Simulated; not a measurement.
# TeK2Y6, a composed functional: a self-consistent calculation at fixed positions

Program: an electronic-structure code (development build), plane waves with its own PAW datasets. The cell is a known structure type with other elements put in, at an estimated volume. It was generated, and needn't be a real material.

## Input

Lengths are in Å, energies in eV and positions fractional. Keys for the starting density, mixing and convergence are left out.

```yaml
crystal:
  lattice:
    - [0.0, 7.195327, 0.0]
    - [7.195327, 0.0, 0.0]
    - [3.597664, 3.597664, -5.087909]
  atoms:
    - { symbol: Te, position: [0.0, 0.0, 0.0] }
    - { symbol: K, position: [0.25, 0.75, 0.5] }
    - { symbol: K, position: [0.75, 0.25, 0.5] }
    - { symbol: "Y", position: [0.25, 0.25, 0.5] }
    - { symbol: "Y", position: [0.75, 0.75, 0.5] }
    - { symbol: "Y", position: [0.251, 0.251, 0.0] }
    - { symbol: "Y", position: [0.251, 0.749, 0.0] }
    - { symbol: "Y", position: [0.749, 0.749, 0.0] }
    - { symbol: "Y", position: [0.749, 0.251, 0.0] }
kpoints:
  mp_grid: { grid: [2, 2, 2], shift: [0, 0, 0] }
magnetization:
  spin_polarized: false
scf:
  occupations: { method: cold, width: 0.1524 }
hamiltonian:
  pseudopotentials: { kind: paw }
  xc:
    exchange: pbe
    correlation: pbe
    exx: { coeff: 0.336, omega: 0.238 }
basis:
  ecutwfc: 420
```

## Result

The hybrid ran on the mesh above. Its free energy and density were then corrected to a 3×3×4 mesh, by adding the change that a PBE run showed between the two meshes.

- Free energy: -33167.8770 eV per cell, -3685.3197 eV per atom (its zero depends on the PAW datasets)
- Valence electrons: 100
- k-points at the start of the run: 4
- Spin: not polarised

Electrons near each atom are the smooth valence density's integral over a sphere (radii in Å: Te 1.40, K 1.40, Y 1.40). The spheres may overlap, only waves up to 11 Å⁻¹ are summed, and the values aren't ionic charges.

| Atom | Electrons |
|---|---|
| Te 1 | 15.07 |
| K 2 | 7.97 |
| K 3 | 7.97 |
| Y 4 | 9.01 |
| Y 5 | 9.01 |
| Y 6 | 9.00 |
| Y 7 | 9.00 |
| Y 8 | 9.00 |
| Y 9 | 9.00 |

Long-wave Fourier components of the smooth valence density, as its integral over the cell times exp(-iG·r), in electrons:

| h k l | d, Å | Re | Im |
|---|---|---|---|
| 0 1 0 | 5.875 | 13.6 | 0.00 |
| 0 1 1 | 5.875 | 13.6 | 0.00 |
| 1 0 0 | 5.875 | 13.6 | 0.00 |
| 1 0 1 | 5.875 | 13.6 | 0.00 |
| 0 0 1 | 5.088 | 15.2 | 0.00 |
| 1 1 1 | 5.088 | 15.2 | 0.00 |
| 1 -1 0 | 5.088 | 15.2 | 0.00 |
| 1 1 2 | 3.598 | 10.0 | 0.00 |
| 1 1 0 | 3.598 | 10.0 | 0.00 |
| 1 -1 1 | 3.598 | 10.0 | 0.00 |
| 1 -1 -1 | 3.598 | 10.0 | 0.00 |
| 0 2 1 | 3.598 | 10.1 | 0.00 |
| 2 0 1 | 3.598 | 10.1 | 0.00 |
| 0 1 2 | 3.068 | 9.20 | 0.00 |

This state isn't known to be the ground state.
